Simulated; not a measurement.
# Pb4Ni6S4, a composed functional: a self-consistent calculation at fixed positions

Program: an electronic-structure code (development build), plane waves with its own PAW datasets. The cell is strained, with displaced atoms. It was generated, and needn't be a real material.

## Input

Lengths are in Å, energies in eV and positions fractional. Keys for the starting density, mixing and convergence are left out.

```yaml
crystal:
  lattice:
    - [5.538139, -6.324741, -4.55138]
    - [0.054219, 3.241385, -4.596711]
    - [2.828324, 1.622844, 4.565034]
  atoms:
    - { symbol: Pb, position: [0.992189, 0.996525, 0.001072] }
    - { symbol: Pb, position: [0.491375, 0.504361, 0.982587] }
    - { symbol: Pb, position: [0.248487, 0.75768, 0.501931] }
    - { symbol: Pb, position: [0.744887, 0.241253, 0.492392] }
    - { symbol: Ni, position: [0.23744, 0.241338, 0.476352] }
    - { symbol: Ni, position: [0.75158, 0.742265, 0.494387] }
    - { symbol: Ni, position: [0.999782, 0.486991, 0.490617] }
    - { symbol: Ni, position: [0.506021, 0.005221, 0.509561] }
    - { symbol: Ni, position: [0.002078, 0.983341, 0.509581] }
    - { symbol: Ni, position: [0.497118, 0.498202, 0.505712] }
    - { symbol: S, position: [0.148704, 0.44027, 0.860001] }
    - { symbol: S, position: [0.64378, 0.926334, 0.868886] }
    - { symbol: S, position: [0.354812, 0.085585, 0.16055] }
    - { symbol: S, position: [0.854027, 0.572249, 0.147588] }
kpoints:
  mp_grid: { grid: [2, 4, 4], shift: [0.5, 0.0, 0.5] }
magnetization:
  spin_polarized: false
scf:
  occupations: { method: fermi_dirac }
  lower_state_search: "off"
hamiltonian:
  pseudopotentials: { kind: paw }
  xc:
    exchange: { pbe: { weight: 1.0, kappa: 0.486, mu: 0.2703 } }
    correlation: lyp
basis:
  ecutwfc: 420
```

## Result

- Free energy: -86538.7731 eV per cell, -6181.3409 eV per atom (its zero depends on the PAW datasets)
- Energy extrapolated to zero smearing: -86538.6502 eV per cell
- Valence electrons: 188
- k-points at the start of the run: 16
- Spin: not polarised

Electrons near each atom are the smooth valence density's integral over a sphere (radii in Å: Pb 1.40, Ni 1.38, S 1.32). The spheres may overlap, only waves up to 11 Å⁻¹ are summed, and the values aren't ionic charges.

| Atom | Electrons |
|---|---|
| Pb 1 | 12.04 |
| Pb 2 | 12.02 |
| Pb 3 | 12.06 |
| Pb 4 | 12.06 |
| Ni 5 | 17.86 |
| Ni 6 | 17.74 |
| Ni 7 | 17.75 |
| Ni 8 | 17.70 |
| Ni 9 | 17.67 |
| Ni 10 | 17.73 |
| S 11 | 5.37 |
| S 12 | 5.37 |
| S 13 | 5.46 |
| S 14 | 5.43 |

Long-wave Fourier components of the smooth valence density, as its integral over the cell times exp(-iG·r), in electrons:

| h k l | d, Å | Re | Im |
|---|---|---|---|
| 1 0 0 | 9.050 | 1.12 | 0.03 |
| 0 1 0 | 4.834 | 0.82 | 0.20 |
| 1 0 -1 | 4.786 | -0.03 | 2.70 |
| 0 1 -1 | 4.774 | 1.82 | 0.29 |
| 0 0 1 | 4.620 | -84.4 | -1.28 |
| 1 1 -1 | 4.578 | 28.4 | -3.68 |
| 1 -1 0 | 4.566 | 28.2 | -0.30 |
| 2 0 0 | 4.525 | 27.2 | -1.89 |
| 1 1 0 | 4.015 | -5.87 | 0.98 |
| 1 -1 1 | 3.938 | -5.75 | 2.48 |
| 2 0 -1 | 3.926 | -6.42 | -0.55 |
| 1 0 1 | 3.664 | -2.11 | -2.56 |
| 2 1 -1 | 3.628 | 2.42 | 1.28 |
| 2 -1 0 | 3.590 | 1.75 | -2.37 |

This state isn't known to be the ground state.
